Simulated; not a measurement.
# FeO3Sr, PBE +U: a self-consistent calculation at fixed positions

Program: an electronic-structure code (development build), plane waves with its own PAW datasets. The cell is a known structure type with other elements put in, at an estimated volume. It was generated, and needn't be a real material.

## Input

Lengths are in Å, energies in eV and positions fractional. Keys for the starting density, mixing and convergence are left out.

```yaml
crystal:
  lattice:
    - [3.87670454, 0.0, 0.0]
    - [0.0, 3.87670454, 0.0]
    - [0.0, 0.0, 3.87670454]
  atoms:
    - { symbol: Fe, position: [0.0, 0.0, 0.0], spin: 4.0 }
    - { symbol: O, position: [0.5, 0.0, 0.0] }
    - { symbol: O, position: [0.0, 0.5, 0.0] }
    - { symbol: O, position: [0.0, 0.0, 0.5] }
    - { symbol: Sr, position: [0.5, 0.5, 0.5] }
kpoints:
  mp_grid: { grid: [5, 5, 5], shift: [0.5, 0.5, 0.5] }
magnetization:
  spin_polarized: true
scf:
  occupations: { method: gaussian, width: 0.0164 }
hamiltonian:
  pseudopotentials: { kind: paw }
  xc: pbe
  hubbard:
    projectors: all-electron-ortho-atomic
    sites: [{ species: Fe, l: d, u_eff: 3.97 }]
basis:
  ecutwfc: 420
```

## Result

- Free energy: -9727.0646 eV per cell, -1945.4129 eV per atom (its zero depends on the PAW datasets)
- Energy extrapolated to zero smearing: -9727.0644 eV per cell
- Valence electrons: 44
- k-points at the start of the run: 10
- Spin: collinear
- Total spin moment of the cell: about 4.1 μB

Electrons near each atom are the smooth valence density's integral over a sphere (radii in Å: Fe 1.40, O 0.95, Sr 1.40). The spheres may overlap, only waves up to 11 Å⁻¹ are summed, and the values aren't ionic charges. The spin moments are the program's own, from other spheres that don't overlap.

| Atom | Electrons | Spin moment, μB |
|---|---|---|
| Fe 1 | 16.41 | 3.43 |
| O 2 | 5.67 | 0.09 |
| O 3 | 5.67 | 0.09 |
| O 4 | 5.67 | 0.09 |
| Sr 5 | 8.06 | 0.01 |

Eigenvalues of the Hubbard occupation matrices (spin up; spin down):

- Fe 1 3d: 0.88 0.88 1.00 1.00 1.00; 0.18 0.18 0.18 0.30 0.30

Long-wave Fourier components of the smooth valence density, as its integral over the cell times exp(-iG·r), in electrons:

| h k l | d, Å | Re | Im |
|---|---|---|---|
| 0 0 1 | 3.877 | 11.6 | 0.00 |
| 0 1 0 | 3.877 | 11.6 | 0.00 |
| 1 0 0 | 3.877 | 11.6 | 0.00 |
| 0 1 1 | 2.741 | 10.4 | 0.00 |
| 0 1 -1 | 2.741 | 10.4 | 0.00 |
| 1 0 1 | 2.741 | 10.4 | 0.00 |
| 1 0 -1 | 2.741 | 10.4 | 0.00 |
| 1 1 0 | 2.741 | 10.4 | 0.00 |
| 1 -1 0 | 2.741 | 10.4 | 0.00 |
| 1 1 1 | 2.238 | -4.26 | 0.00 |
| 1 1 -1 | 2.238 | -4.26 | 0.00 |
| 1 -1 1 | 2.238 | -4.26 | 0.00 |
| 1 -1 -1 | 2.238 | -4.26 | 0.00 |
| 0 0 2 | 1.938 | 18.8 | 0.00 |

This state isn't known to be the ground state.
